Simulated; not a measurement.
# Li4Fe2Si2O8, LDA: a self-consistent calculation at fixed positions

Program: an electronic-structure code (development build), plane waves with its own PAW datasets. The cell is strained, with displaced atoms. It was generated, and needn't be a real material.

## Input

Lengths are in Å, energies in eV and positions fractional. Keys for the starting density, mixing and convergence are left out.

```yaml
crystal:
  lattice:
    - [6.403567, 0.006066, 0.002042]
    - [0.005171, 5.398327, 0.013292]
    - [0.001618, 0.01235, 5.020467]
  atoms:
    - { symbol: Li, position: [0.254798, 0.338572, 0.004257] }
    - { symbol: Li, position: [0.243562, 0.67107, 0.520203] }
    - { symbol: Li, position: [0.767108, 0.348675, 0.027539] }
    - { symbol: Li, position: [0.743056, 0.664313, 0.494702] }
    - { symbol: Fe, position: [0.501826, 0.80356, 0.01072] }
    - { symbol: Fe, position: [0.995311, 0.156258, 0.505864] }
    - { symbol: Si, position: [0.001577, 0.855612, 0.018936] }
    - { symbol: Si, position: [0.491266, 0.169824, 0.497654] }
    - { symbol: O, position: [0.211077, 0.664326, 0.878571] }
    - { symbol: O, position: [0.286794, 0.333873, 0.400092] }
    - { symbol: O, position: [0.782369, 0.703585, 0.93879] }
    - { symbol: O, position: [0.715165, 0.31892, 0.399112] }
    - { symbol: O, position: [0.996582, 0.092278, 0.918247] }
    - { symbol: O, position: [0.501587, 0.874748, 0.444569] }
    - { symbol: O, position: [0.485741, 0.187605, 0.834004] }
    - { symbol: O, position: [0.006769, 0.851115, 0.334608] }
kpoints:
  mp_grid: { grid: [3, 4, 4], shift: [0.5, 0.5, 0.5] }
magnetization:
  spin_polarized: false
scf:
  occupations: { method: fermi_dirac, width: 0.1018 }
  lower_state_search: "off"
hamiltonian:
  pseudopotentials: { kind: paw }
  xc: lda
basis:
  ecutwfc: 420
```

## Result

- Free energy: -15312.5046 eV per cell, -957.0315 eV per atom (its zero depends on the PAW datasets)
- Energy extrapolated to zero smearing: -15312.1097 eV per cell
- Valence electrons: 100
- k-points at the start of the run: 24
- Spin: not polarised

Electrons near each atom are the smooth valence density's integral over a sphere (radii in Å: Li 1.40, Fe 1.40, Si 1.40, O 0.95). The spheres may overlap, only waves up to 11 Å⁻¹ are summed, and the values aren't ionic charges.

| Atom | Electrons |
|---|---|
| Li 1 | 3.70 |
| Li 2 | 3.86 |
| Li 3 | 3.39 |
| Li 4 | 3.34 |
| Fe 5 | 15.45 |
| Fe 6 | 15.70 |
| Si 7 | 8.09 |
| Si 8 | 6.64 |
| O 9 | 5.68 |
| O 10 | 5.75 |
| O 11 | 5.78 |
| O 12 | 5.74 |
| O 13 | 6.01 |
| O 14 | 5.76 |
| O 15 | 5.70 |
| O 16 | 5.86 |

Long-wave Fourier components of the smooth valence density, as its integral over the cell times exp(-iG·r), in electrons:

| h k l | d, Å | Re | Im |
|---|---|---|---|
| 1 0 0 | 6.404 | 0.12 | -0.17 |
| 0 1 0 | 5.398 | 14.6 | 2.00 |
| 0 0 1 | 5.020 | -0.20 | -0.72 |
| 1 1 0 | 4.131 | 4.59 | -12.2 |
| 1 -1 0 | 4.123 | 5.53 | 15.1 |
| 1 0 1 | 3.952 | -11.8 | -0.08 |
| 1 0 -1 | 3.950 | -16.7 | 1.67 |
| 0 1 1 | 3.685 | -1.68 | 22.6 |
| 0 1 -1 | 3.667 | -3.34 | 21.7 |
| 2 0 0 | 3.202 | 19.6 | 1.03 |
| 1 1 1 | 3.197 | -10.5 | -1.20 |
| 1 -1 -1 | 3.192 | -3.75 | 2.40 |
| 1 1 -1 | 3.183 | -6.74 | 0.72 |
| 1 -1 1 | 3.181 | -4.95 | -1.69 |

This state isn't known to be the ground state.
